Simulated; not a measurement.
# TiN3Na, LC-ωPBE: a self-consistent calculation at fixed positions

Program: an electronic-structure code (development build), plane waves with its own PAW datasets. The cell is a known structure type with other elements put in, at an estimated volume. It was generated, and needn't be a real material.

## Input

Lengths are in Å, energies in eV and positions fractional. Keys for the starting density, mixing and convergence are left out.

```yaml
crystal:
  lattice:
    - [3.715952, 0.0, 0.0]
    - [0.0, 3.715952, 0.0]
    - [0.0, 0.0, 3.715952]
  atoms:
    - { symbol: Ti, position: [0.5, 0.5, 0.5], spin: 1.0 }
    - { symbol: "N", position: [0.5, 0.5, 0.0], spin: 0.0 }
    - { symbol: "N", position: [0.0, 0.5, 0.5], spin: 0.0 }
    - { symbol: "N", position: [0.5, 0.0, 0.5], spin: 0.0 }
    - { symbol: Na, position: [0.0, 0.0, 0.0], spin: 0.0 }
kpoints:
  mp_grid: { grid: [5, 5, 5], shift: [0, 0, 0] }
magnetization:
  spin_polarized: true
scf:
  occupations: { method: methfessel_paxton, width: 0.0322 }
hamiltonian:
  pseudopotentials: { kind: paw }
  xc: lc_wpbe
basis:
  ecutwfc: 420
```

## Result

- Free energy: -5136.2348 eV per cell, -1027.2470 eV per atom (its zero depends on the PAW datasets)
- Energy extrapolated to zero smearing: -5136.2348 eV per cell
- Valence electrons: 36
- k-points at the start of the run: 10
- Spin: collinear
- Total spin moment of the cell: about 4.0 μB

Electrons near each atom are the smooth valence density's integral over a sphere (radii in Å: Ti 1.40, N 1.02, Na 1.40). The spheres may overlap, only waves up to 11 Å⁻¹ are summed, and the values aren't ionic charges. The spin moments are the program's own, from other spheres that don't overlap.

| Atom | Electrons | Spin moment, μB |
|---|---|---|
| Ti 1 | 13.33 | -0.21 |
| N 2 | 4.81 | 1.11 |
| N 3 | 4.81 | 1.11 |
| N 4 | 4.81 | 1.11 |
| Na 5 | 8.41 | 0.01 |

Long-wave Fourier components of the smooth valence density, as its integral over the cell times exp(-iG·r), in electrons:

| h k l | d, Å | Re | Im |
|---|---|---|---|
| 0 0 1 | 3.716 | -5.13 | 0.00 |
| 0 1 0 | 3.716 | -5.13 | 0.00 |
| 1 0 0 | 3.716 | -5.13 | 0.00 |
| 0 1 1 | 2.628 | 9.79 | 0.00 |
| 0 1 -1 | 2.628 | 9.77 | 0.00 |
| 1 0 1 | 2.628 | 9.79 | 0.00 |
| 1 0 -1 | 2.628 | 9.77 | 0.00 |
| 1 1 0 | 2.628 | 9.77 | 0.00 |
| 1 -1 0 | 2.628 | 9.79 | 0.00 |
| 1 1 1 | 2.145 | 7.27 | 0.00 |
| 1 1 -1 | 2.145 | 7.29 | 0.00 |
| 1 -1 1 | 2.145 | 7.27 | 0.00 |
| 1 -1 -1 | 2.145 | 7.27 | 0.00 |
| 0 0 2 | 1.858 | 14.7 | 0.00 |

This state isn't known to be the ground state. A hybrid can settle in a wrong state on a partly filled d or f shell, so these values are doubtful.
